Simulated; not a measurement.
# Mo4Li4S8, PBE: a self-consistent calculation at fixed positions

Program: an electronic-structure code (development build), plane waves with its own PAW datasets. The cell is strained, with displaced atoms. It was generated, and needn't be a real material.

## Input

Lengths are in Å, energies in eV and positions fractional. Keys for the starting density, mixing and convergence are left out.

```yaml
crystal:
  lattice:
    - [3.910493, 5.519266, -0.188382]
    - [-3.319261, 5.516652, 0.011585]
    - [-0.073925, 0.144082, 6.164883]
  atoms:
    - { symbol: Mo, position: [0.534887, 0.202157, 0.491514] }
    - { symbol: Mo, position: [0.497603, 0.771605, 0.430411] }
    - { symbol: Li, position: [0.016161, 0.727845, 0.998997] }
    - { symbol: Li, position: [0.957754, 0.302987, 0.992989] }
    - { symbol: Mo, position: [0.9176, 0.767313, 0.550955] }
    - { symbol: Mo, position: [0.033186, 0.189725, 0.477024] }
    - { symbol: S, position: [0.143093, 0.430577, 0.740975] }
    - { symbol: S, position: [0.865342, 0.578214, 0.219862] }
    - { symbol: S, position: [0.652932, 0.895574, 0.772886] }
    - { symbol: S, position: [0.3575, 0.07455, 0.198482] }
    - { symbol: S, position: [0.094196, 0.87211, 0.792103] }
    - { symbol: S, position: [0.802007, 0.155513, 0.18011] }
    - { symbol: S, position: [0.705005, 0.345239, 0.745915] }
    - { symbol: S, position: [0.283608, 0.605625, 0.282322] }
    - { symbol: Li, position: [0.538864, 0.202168, 0.971341] }
    - { symbol: Li, position: [0.428563, 0.831774, 0.01054] }
kpoints:
  mp_grid: { grid: [3, 3, 3], shift: [0.5, 0.0, 0.5] }
magnetization:
  spin_polarized: false
scf:
  occupations: { method: methfessel_paxton, width: 0.0333 }
  lower_state_search: "off"
hamiltonian:
  pseudopotentials: { kind: paw }
  xc: pbe
basis:
  ecutwfc: 420
```

## Result

- Free energy: -27864.1699 eV per cell, -1741.5106 eV per atom (its zero depends on the PAW datasets)
- Energy extrapolated to zero smearing: -27864.1702 eV per cell
- Valence electrons: 116
- k-points at the start of the run: 14
- Spin: not polarised

Electrons near each atom are the smooth valence density's integral over a sphere (radii in Å: Mo 1.40, Li 1.40, S 1.32). The spheres may overlap, only waves up to 11 Å⁻¹ are summed, and the values aren't ionic charges.

| Atom | Electrons |
|---|---|
| Mo 1 | 12.59 |
| Mo 2 | 12.69 |
| Li 3 | 4.24 |
| Li 4 | 3.77 |
| Mo 5 | 13.07 |
| Mo 6 | 12.38 |
| S 7 | 5.45 |
| S 8 | 5.43 |
| S 9 | 5.71 |
| S 10 | 5.70 |
| S 11 | 5.70 |
| S 12 | 5.47 |
| S 13 | 5.47 |
| S 14 | 5.43 |
| Li 15 | 3.71 |
| Li 16 | 3.67 |

Long-wave Fourier components of the smooth valence density, as the integral over the cell of the density times exp(-iG·r), in electrons:

| h k l | d, Å | Re | Im |
|---|---|---|---|
| 1 0 0 | 6.197 | 2.46 | 7.68 |
| 0 0 1 | 6.162 | -30.3 | -2.53 |
| 0 1 0 | 5.894 | 10.6 | 0.57 |
| 1 1 0 | 5.518 | -5.60 | 3.03 |
| 1 0 -1 | 4.435 | 6.43 | -11.0 |
| 0 1 1 | 4.341 | -5.74 | -0.48 |
| 1 0 1 | 4.306 | -2.23 | 5.00 |
| 0 1 -1 | 4.182 | -4.05 | -0.71 |
| 1 1 1 | 4.129 | -7.07 | -0.59 |
| 1 1 -1 | 4.093 | 13.6 | -0.35 |
| 1 -1 0 | 3.608 | -7.37 | 0.25 |
| 2 1 0 | 3.352 | -3.41 | -0.87 |
| 1 2 0 | 3.207 | -0.97 | -8.36 |
| 1 -1 -1 | 3.169 | -13.6 | -6.59 |

This state isn't known to be the ground state.
